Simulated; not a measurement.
# Ge4Ca2Be3Br, PBE: a self-consistent calculation at fixed positions

Program: an electronic-structure code (development build), plane waves with its own PAW datasets. The cell is a crystal's, with a point defect. It was generated, and needn't be a real material.

## Input

Lengths are in Å, energies in eV and positions fractional. Keys for the starting density, mixing and convergence are left out.

```yaml
crystal:
  lattice:
    - [4.117183, -0.043041, -0.039116]
    - [-0.043041, 4.208202, -0.021506]
    - [-0.096524, -0.05307, 10.220148]
  atoms:
    - { symbol: Ge, position: [0.260969, 0.261885, 0.364742] }
    - { symbol: Ge, position: [0.75243, 0.738857, 0.63357] }
    - { symbol: Ca, position: [0.262746, 0.255302, 0.745539] }
    - { symbol: Ca, position: [0.754924, 0.74522, 0.25336] }
    - { symbol: Be, position: [0.240066, 0.248499, 0.106427] }
    - { symbol: Be, position: [0.751193, 0.751395, 0.897436] }
    - { symbol: Ge, position: [0.762373, 0.247418, 0.998463] }
    - { symbol: Ge, position: [0.245978, 0.749461, 0.002757] }
    - { symbol: Br, position: [0.750671, 0.249666, 0.498914] }
    - { symbol: Be, position: [0.264145, 0.749846, 0.502789] }
kpoints:
  mp_grid: { grid: [5, 4, 2], shift: [0.5, 0.5, 0.5] }
magnetization:
  spin_polarized: false
scf:
  occupations: { method: fermi_dirac }
  lower_state_search: "off"
hamiltonian:
  pseudopotentials: { kind: paw }
  xc: pbe
basis:
  ecutwfc: 420
```

## Result

- Free energy: -23873.1258 eV per cell, -2387.3126 eV per atom (its zero depends on the PAW datasets)
- Energy extrapolated to zero smearing: -23873.0484 eV per cell
- Valence electrons: 89
- k-points at the start of the run: 20
- Spin: not polarised

Electrons near each atom are the smooth valence density's integral over a sphere (radii in Å: Ge 1.40, Ca 1.40, Be 1.31, Br 1.40). The spheres may overlap, only waves up to 11 Å⁻¹ are summed, and the values aren't ionic charges.

| Atom | Electrons |
|---|---|
| Ge 1 | 13.12 |
| Ge 2 | 13.11 |
| Ca 3 | 8.46 |
| Ca 4 | 8.46 |
| Be 5 | 1.97 |
| Be 6 | 1.97 |
| Ge 7 | 13.11 |
| Ge 8 | 13.11 |
| Br 9 | 6.41 |
| Be 10 | 1.78 |

Long-wave Fourier components of the smooth valence density, as its integral over the cell times exp(-iG·r), in electrons:

| h k l | d, Å | Re | Im |
|---|---|---|---|
| 0 0 1 | 10.218 | 3.23 | -0.24 |
| 0 0 2 | 5.109 | 12.7 | -0.33 |
| 0 1 0 | 4.207 | -1.94 | -3.20 |
| 1 0 0 | 4.116 | 0.20 | 3.20 |
| 0 1 -1 | 3.905 | 5.16 | 2.96 |
| 0 1 1 | 3.876 | -2.72 | 2.97 |
| 1 0 -1 | 3.843 | 6.14 | -2.96 |
| 1 0 1 | 3.793 | -2.86 | -3.08 |
| 0 0 3 | 3.406 | 33.8 | 0.03 |
| 0 1 -2 | 3.265 | -18.1 | -2.22 |
| 1 0 -2 | 3.236 | -16.1 | 3.52 |
| 0 1 2 | 3.231 | 19.4 | -2.26 |
| 1 0 2 | 3.176 | 18.7 | 1.78 |
| 1 -1 0 | 2.973 | 8.75 | -0.56 |

This state isn't known to be the ground state.
